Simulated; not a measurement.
# K2SnCl6Br, r2SCAN: a self-consistent calculation at fixed positions

Program: an electronic-structure code (development build), plane waves with its own PAW datasets. The cell is a crystal's, with a point defect. It was generated, and needn't be a real material.

## Input

Lengths are in Å, energies in eV and positions fractional. Keys for the starting density, mixing and convergence are left out.

```yaml
crystal:
  lattice:
    - [-0.002993, 5.104139, 5.037052]
    - [5.393641, -0.172769, 5.206828]
    - [5.298128, 5.178401, -0.077255]
  atoms:
    - { symbol: K, position: [0.217166, 0.249616, 0.252622] }
    - { symbol: K, position: [0.769592, 0.749324, 0.750157] }
    - { symbol: Sn, position: [0.986797, 0.987825, 0.029046] }
    - { symbol: Cl, position: [0.745773, 0.236146, 0.267711] }
    - { symbol: Cl, position: [0.24234, 0.757611, 0.229048] }
    - { symbol: Cl, position: [0.237371, 0.724353, 0.75585] }
    - { symbol: Cl, position: [0.72403, 0.249917, 0.796662] }
    - { symbol: Cl, position: [0.278344, 0.230764, 0.798293] }
    - { symbol: Cl, position: [0.756792, 0.786106, 0.214792] }
    - { symbol: Br, position: [0.721147, 0.433916, 0.440742] }
kpoints:
  mp_grid: { grid: [3, 3, 3], shift: [0.5, 0.5, 0.0] }
magnetization:
  spin_polarized: false
scf:
  occupations: { method: fermi_dirac }
  lower_state_search: "off"
hamiltonian:
  pseudopotentials: { kind: paw }
  xc: r2scan
basis:
  ecutwfc: 500
```

## Result

- Free energy: -18427.0845 eV per cell, -1842.7084 eV per atom (its zero depends on the PAW datasets)
- Energy extrapolated to zero smearing: -18427.0324 eV per cell
- Valence electrons: 81
- k-points at the start of the run: 14
- Spin: not polarised

Electrons near each atom are the smooth valence density's integral over a sphere (radii in Å: K 1.40, Sn 1.40, Cl 1.28, Br 1.40). The spheres may overlap, only waves up to 11 Å⁻¹ are summed, and the values aren't ionic charges.

| Atom | Electrons |
|---|---|
| K 1 | 7.80 |
| K 2 | 7.77 |
| Sn 3 | 12.25 |
| Cl 4 | 6.29 |
| Cl 5 | 6.24 |
| Cl 6 | 6.16 |
| Cl 7 | 6.27 |
| Cl 8 | 6.17 |
| Cl 9 | 6.40 |
| Br 10 | 6.31 |

Long-wave Fourier components of the smooth valence density, as its integral over the cell times exp(-iG·r), in electrons:

| h k l | d, Å | Re | Im |
|---|---|---|---|
| 0 1 0 | 6.224 | 8.56 | -1.55 |
| 0 0 1 | 6.078 | 11.5 | -4.27 |
| 1 0 0 | 5.957 | 11.9 | 6.18 |
| 1 1 1 | 5.954 | 3.33 | 3.00 |
| 0 1 1 | 5.346 | 11.7 | -0.28 |
| 1 0 1 | 5.223 | 10.7 | -8.09 |
| 1 1 0 | 5.156 | 11.2 | 1.64 |
| 1 -1 0 | 3.770 | 10.9 | -4.21 |
| 0 1 -1 | 3.759 | 16.9 | 4.06 |
| 1 2 1 | 3.743 | 16.3 | 0.27 |
| 1 1 2 | 3.703 | 15.2 | -4.11 |
| 1 0 -1 | 3.680 | 10.6 | 0.43 |
| 2 1 1 | 3.585 | 10.3 | 1.26 |
| 0 2 1 | 3.252 | 7.80 | -3.14 |

This state isn't known to be the ground state.
